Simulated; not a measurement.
# Cu2FeC6N6, a composed functional: a self-consistent calculation at fixed positions

Program: an electronic-structure code (development build), plane waves with its own PAW datasets. The cell matches entry 1010358 of the Crystallography Open Database, at 0.981 times its volume per atom.

## Input

Lengths are in Å, energies in eV and positions fractional. Keys for the starting density, mixing and convergence are left out.

```yaml
crystal:
  lattice:
    - [0.0, 4.95804, 4.95804]
    - [4.95804, 0.0, 4.95804]
    - [4.95804, 4.95804, 0.0]
  atoms:
    - { symbol: Cu, position: [0.5, 0.5, 0.5] }
    - { symbol: Cu, position: [0.25, 0.25, 0.25] }
    - { symbol: Fe, position: [0.0, 0.0, 0.0] }
    - { symbol: C, position: [0.81, 0.19, 0.19] }
    - { symbol: C, position: [0.81, 0.19, 0.81] }
    - { symbol: C, position: [0.19, 0.81, 0.81] }
    - { symbol: C, position: [0.19, 0.81, 0.19] }
    - { symbol: C, position: [0.81, 0.81, 0.19] }
    - { symbol: C, position: [0.19, 0.19, 0.81] }
    - { symbol: "N", position: [0.69, 0.31, 0.31] }
    - { symbol: "N", position: [0.69, 0.31, 0.69] }
    - { symbol: "N", position: [0.31, 0.69, 0.69] }
    - { symbol: "N", position: [0.31, 0.69, 0.31] }
    - { symbol: "N", position: [0.69, 0.69, 0.31] }
    - { symbol: "N", position: [0.31, 0.31, 0.69] }
kpoints:
  mp_grid: { grid: [3, 3, 3], shift: [0.0, 0.0, 0.0] }
magnetization:
  spin_polarized: false
scf:
  occupations: { method: gaussian, width: 0.0691 }
  lower_state_search: "off"
hamiltonian:
  pseudopotentials: { kind: paw }
  xc: { exchange: { slater: 0.22, rpbe: 0.78 }, correlation: pbe }
basis:
  ecutwfc: 420
```

## Result

- Free energy: -21450.6945 eV per cell, -1430.0463 eV per atom (its zero depends on the PAW datasets)
- Energy extrapolated to zero smearing: -21450.6646 eV per cell
- Valence electrons: 108
- k-points at the start of the run: 4
- Spin: not polarised

Electrons near each atom are the smooth valence density's integral over a sphere (radii in Å: Cu 1.40, Fe 1.40, C 1.06, N 1.02). The spheres may overlap, only waves up to 11 Å⁻¹ are summed, and the values aren't ionic charges.

| Atom | Electrons |
|---|---|
| Cu 1 | 20.23 |
| Cu 2 | 17.68 |
| Fe 3 | 17.61 |
| C 4 | 4.53 |
| C 5 | 4.53 |
| C 6 | 4.53 |
| C 7 | 4.53 |
| C 8 | 4.53 |
| C 9 | 4.53 |
| N 10 | 5.33 |
| N 11 | 5.33 |
| N 12 | 5.33 |
| N 13 | 5.33 |
| N 14 | 5.33 |
| N 15 | 5.33 |

Long-wave Fourier components of the smooth valence density, as its integral over the cell times exp(-iG·r), in electrons:

| h k l | d, Å | Re | Im |
|---|---|---|---|
| 1 1 1 | 5.725 | -5.30 | 17.1 |
| 0 0 1 | 5.725 | -5.30 | -17.1 |
| 0 1 0 | 5.725 | -5.30 | -17.1 |
| 1 0 0 | 5.725 | -5.30 | -17.1 |
| 0 1 1 | 4.958 | 33.2 | 0.00 |
| 1 0 1 | 4.958 | 33.2 | 0.00 |
| 1 1 0 | 4.958 | 33.2 | 0.00 |
| 1 1 2 | 3.506 | 37.3 | 0.00 |
| 1 -1 0 | 3.506 | 37.3 | 0.00 |
| 0 1 -1 | 3.506 | 37.3 | 0.00 |
| 1 0 -1 | 3.506 | 37.3 | 0.00 |
| 1 2 1 | 3.506 | 37.3 | 0.00 |
| 2 1 1 | 3.506 | 37.3 | 0.00 |
| 0 2 1 | 2.990 | -2.44 | 14.6 |

This state isn't known to be the ground state.
